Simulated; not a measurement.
# O6Sr2CuAu, r2SCAN: a self-consistent calculation at fixed positions

Program: an electronic-structure code (development build), plane waves with its own PAW datasets. The cell is disordered. It was generated, and needn't be a real material.

## Input

Lengths are in Å, energies in eV and positions fractional. Keys for the starting density, mixing and convergence are left out.

```yaml
crystal:
  lattice:
    - [5.138631, 0.106712, -0.035897]
    - [-0.233978, 4.914009, -0.419311]
    - [-0.273418, 0.643115, 4.932385]
  atoms:
    - { symbol: O, position: [0.654623, 0.579228, 0.750385] }
    - { symbol: O, position: [0.351826, 0.051283, 0.035584] }
    - { symbol: O, position: [0.205736, 0.306228, 0.684738] }
    - { symbol: O, position: [0.437057, 0.688916, 0.970069] }
    - { symbol: O, position: [0.841562, 0.127329, 0.386317] }
    - { symbol: O, position: [0.469441, 0.339577, 0.895818] }
    - { symbol: Sr, position: [0.320095, 0.866555, 0.504979] }
    - { symbol: Sr, position: [0.861651, 0.006335, 0.909152] }
    - { symbol: Cu, position: [0.189847, 0.41408, 0.16842] }
    - { symbol: Au, position: [0.800379, 0.617048, 0.363104] }
kpoints:
  mp_grid: { grid: [4, 4, 4], shift: [0.5, 0.0, 0.0] }
magnetization:
  spin_polarized: false
scf:
  occupations: { method: fermi_dirac, width: 0.0961 }
  lower_state_search: "off"
hamiltonian:
  pseudopotentials: { kind: paw }
  xc: r2scan
basis:
  ecutwfc: 500
```

## Result

- Free energy: -30303.1947 eV per cell, -3030.3195 eV per atom (its zero depends on the PAW datasets)
- Energy extrapolated to zero smearing: -30303.1488 eV per cell
- Valence electrons: 94
- k-points at the start of the run: 32
- Spin: not polarised

Electrons near each atom are the smooth valence density's integral over a sphere (radii in Å: O 0.95, Sr 1.40, Cu 1.40, Au 1.40). The spheres may overlap, only waves up to 11 Å⁻¹ are summed, and the values aren't ionic charges.

| Atom | Electrons |
|---|---|
| O 1 | 5.64 |
| O 2 | 5.63 |
| O 3 | 5.49 |
| O 4 | 5.53 |
| O 5 | 5.50 |
| O 6 | 5.54 |
| Sr 7 | 8.18 |
| Sr 8 | 8.13 |
| Cu 9 | 18.56 |
| Au 10 | 17.93 |

Long-wave Fourier components of the smooth valence density, as its integral over the cell times exp(-iG·r), in electrons:

| h k l | d, Å | Re | Im |
|---|---|---|---|
| 1 0 0 | 5.130 | 0.99 | -5.37 |
| 0 0 1 | 4.968 | 5.33 | -13.0 |
| 0 1 0 | 4.931 | -16.7 | -0.76 |
| 1 0 -1 | 3.677 | -5.81 | -1.71 |
| 1 -1 0 | 3.597 | 14.6 | 8.23 |
| 0 1 1 | 3.582 | 0.41 | 1.52 |
| 1 1 0 | 3.514 | -16.5 | -3.45 |
| 1 0 1 | 3.470 | -9.92 | -26.5 |
| 0 1 -1 | 3.422 | -0.85 | -20.6 |
| 1 -1 -1 | 3.021 | 0.08 | 6.28 |
| 1 1 -1 | 2.879 | -3.35 | -3.50 |
| 1 1 1 | 2.859 | 4.79 | 26.3 |
| 1 -1 1 | 2.816 | 9.76 | 16.5 |
| 2 0 0 | 2.565 | -22.3 | 9.03 |

This state isn't known to be the ground state.
